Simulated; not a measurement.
# Cr4S6Be, a composed functional: a self-consistent calculation at fixed positions

Program: an electronic-structure code (development build), plane waves with its own PAW datasets. The cell is a crystal's, with a point defect. It was generated, and needn't be a real material.

## Input

Lengths are in Å, energies in eV and positions fractional. Keys for the starting density, mixing and convergence are left out.

```yaml
crystal:
  lattice:
    - [2.901898, 4.964439, 0.128125]
    - [-3.093151, 5.074859, 0.007925]
    - [-2.916711, 1.802063, 5.370654]
  atoms:
    - { symbol: Cr, position: [0.479629, 0.046716, 0.476939] }
    - { symbol: Cr, position: [0.985226, 0.041905, 0.017731] }
    - { symbol: Cr, position: [0.284318, 0.346223, 0.014052] }
    - { symbol: Cr, position: [0.62103, 0.639967, 0.056657] }
    - { symbol: S, position: [0.600829, 0.147148, 0.777855] }
    - { symbol: S, position: [0.262734, 0.847091, 0.759774] }
    - { symbol: S, position: [0.905713, 0.494108, 0.735243] }
    - { symbol: S, position: [0.431506, 0.785968, 0.278071] }
    - { symbol: S, position: [0.733483, 0.186481, 0.217998] }
    - { symbol: S, position: [0.084505, 0.498997, 0.277944] }
    - { symbol: Be, position: [0.173044, 0.657244, 0.455482] }
kpoints:
  mp_grid: { grid: [4, 4, 4], shift: [0.0, 0.0, 0.0] }
magnetization:
  spin_polarized: false
scf:
  occupations: { method: fermi_dirac, width: 0.0382 }
  lower_state_search: "off"
hamiltonian:
  pseudopotentials: { kind: paw }
  xc: { exchange: rpbe, correlation: pbe }
total_charge: 2
basis:
  ecutwfc: 420
```

## Result

- Free energy: -19080.1302 eV per cell, -1734.5573 eV per atom (its zero depends on the PAW datasets)
- Energy extrapolated to zero smearing: -19080.0886 eV per cell
- Valence electrons: 92
- k-points at the start of the run: 36
- Spin: not polarised

Electrons near each atom are the smooth valence density's integral over a sphere (radii in Å: Cr 1.40, S 1.32, Be 1.31). The spheres may overlap, only waves up to 11 Å⁻¹ are summed, and the values aren't ionic charges.

| Atom | Electrons |
|---|---|
| Cr 1 | 13.52 |
| Cr 2 | 13.83 |
| Cr 3 | 13.33 |
| Cr 4 | 13.88 |
| S 5 | 5.23 |
| S 6 | 5.34 |
| S 7 | 5.31 |
| S 8 | 5.61 |
| S 9 | 5.76 |
| S 10 | 5.50 |
| Be 11 | 2.08 |

Long-wave Fourier components of the smooth valence density, as its integral over the cell times exp(-iG·r), in electrons:

| h k l | d, Å | Re | Im |
|---|---|---|---|
| 0 0 1 | 5.403 | 22.2 | -8.59 |
| 0 1 1 | 4.947 | -8.96 | -0.69 |
| 1 0 0 | 4.897 | -11.3 | -3.84 |
| 1 1 0 | 4.754 | -7.44 | -3.13 |
| 0 1 0 | 4.439 | 6.71 | -5.94 |
| 1 1 1 | 4.320 | 12.9 | -5.25 |
| 1 0 -1 | 4.198 | 9.61 | -2.69 |
| 1 0 1 | 3.241 | 10.6 | 3.70 |
| 0 1 2 | 3.170 | 10.2 | -1.79 |
| 1 1 -1 | 3.109 | 14.3 | -4.89 |
| 1 -1 -1 | 2.994 | 26.6 | 15.3 |
| 1 2 1 | 2.968 | 28.6 | -4.69 |
| 2 1 0 | 2.873 | 25.1 | 9.94 |
| 0 1 -1 | 2.783 | -10.3 | -3.39 |

This state isn't known to be the ground state.
